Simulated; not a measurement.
# NiSnF6, PBE +U: a self-consistent calculation at fixed positions

Program: an electronic-structure code (development build), plane waves with its own PAW datasets. The cell is a slab in vacuum. It was generated, and needn't be a real material.

## Input

Lengths are in Å, energies in eV and positions fractional. Keys for the starting density, mixing and convergence are left out.

```yaml
crystal:
  lattice:
    - [5.248257, 0.0, 0.0]
    - [2.403147, -4.33683, 0.0]
    - [0.0, 0.0, 20.46857951]
  atoms:
    - { symbol: Ni, position: [0.483186, 0.419028, 0.43144449] }
    - { symbol: Sn, position: [0.794305, 0.691793, 0.52791551] }
    - { symbol: F, position: [0.258289, 0.910283, 0.41527064] }
    - { symbol: F, position: [0.052295, 0.945624, 0.54649079] }
    - { symbol: F, position: [0.063192, 0.369983, 0.48726661] }
    - { symbol: F, position: [0.645582, 0.903827, 0.42645131] }
    - { symbol: F, position: [0.586722, 0.485845, 0.52870857] }
    - { symbol: F, position: [0.468757, 0.105566, 0.58472937] }
kpoints:
  mp_grid: { grid: [4, 4, 1], shift: [0.0, 0.0, 0.0] }
magnetization:
  spin_polarized: true
scf:
  occupations: { method: methfessel_paxton, width: 0.1145 }
hamiltonian:
  pseudopotentials: { kind: paw }
  xc: pbe
  hubbard:
    projectors: all-electron-ortho-atomic
    sites: [{ species: Ni, l: d, u: 7.57, j: 0.65 }]
efield:
  axis: 3
  dipole_correction: true
basis:
  ecutwfc: 420
```

## Result

- Free energy: -16706.2529 eV per cell, -2088.2816 eV per atom (its zero depends on the PAW datasets)
- Energy extrapolated to zero smearing: -16706.2529 eV per cell
- Valence electrons: 74
- k-points at the start of the run: 10
- Spin: collinear
- Total spin moment of the cell: about 2.0 μB

Electrons near each atom are the smooth valence density's integral over a sphere (radii in Å: Ni 1.38, Sn 1.40, F 0.96). The spheres may overlap, only waves up to 11 Å⁻¹ are summed, and the values aren't ionic charges. The spin moments are the program's own, from other spheres that don't overlap.

| Atom | Electrons | Spin moment, μB |
|---|---|---|
| Ni 1 | 16.48 | 1.81 |
| Sn 2 | 12.90 | 0.00 |
| F 3 | 6.60 | 0.00 |
| F 4 | 6.57 | 0.00 |
| F 5 | 6.81 | 0.01 |
| F 6 | 6.62 | 0.00 |
| F 7 | 6.78 | 0.02 |
| F 8 | 6.56 | 0.00 |

Eigenvalues of the Hubbard occupation matrices (spin up; spin down):

- Ni 1 3d: 0.99 1.00 1.00 1.00 1.00; 0.02 0.08 1.00 1.00 1.00

Long-wave Fourier components of the smooth valence density, as the integral over the cell of the density times exp(-iG·r), in electrons:

| h k l | d, Å | Re | Im |
|---|---|---|---|
| 0 0 1 | 20.469 | -68.4 | -5.40 |
| 0 0 2 | 10.234 | 53.2 | 8.99 |
| 0 0 3 | 6.823 | -32.3 | -9.50 |
| 0 0 4 | 5.117 | 10.8 | 6.60 |
| 1 0 0 | 4.591 | -16.3 | 4.36 |
| 1 0 1 | 4.479 | 10.8 | 0.83 |
| 1 0 -1 | 4.479 | 16.7 | -10.6 |
| 1 1 0 | 4.388 | 0.11 | 1.85 |
| 0 1 0 | 4.337 | -5.42 | 2.31 |
| 1 1 1 | 4.291 | 0.76 | -6.57 |
| 1 1 -1 | 4.291 | -0.39 | 3.99 |
| 0 1 1 | 4.243 | 6.17 | 0.90 |
| 0 1 -1 | 4.243 | 6.45 | -5.64 |
| 1 0 2 | 4.189 | -1.56 | -4.28 |

This state isn't known to be the ground state.
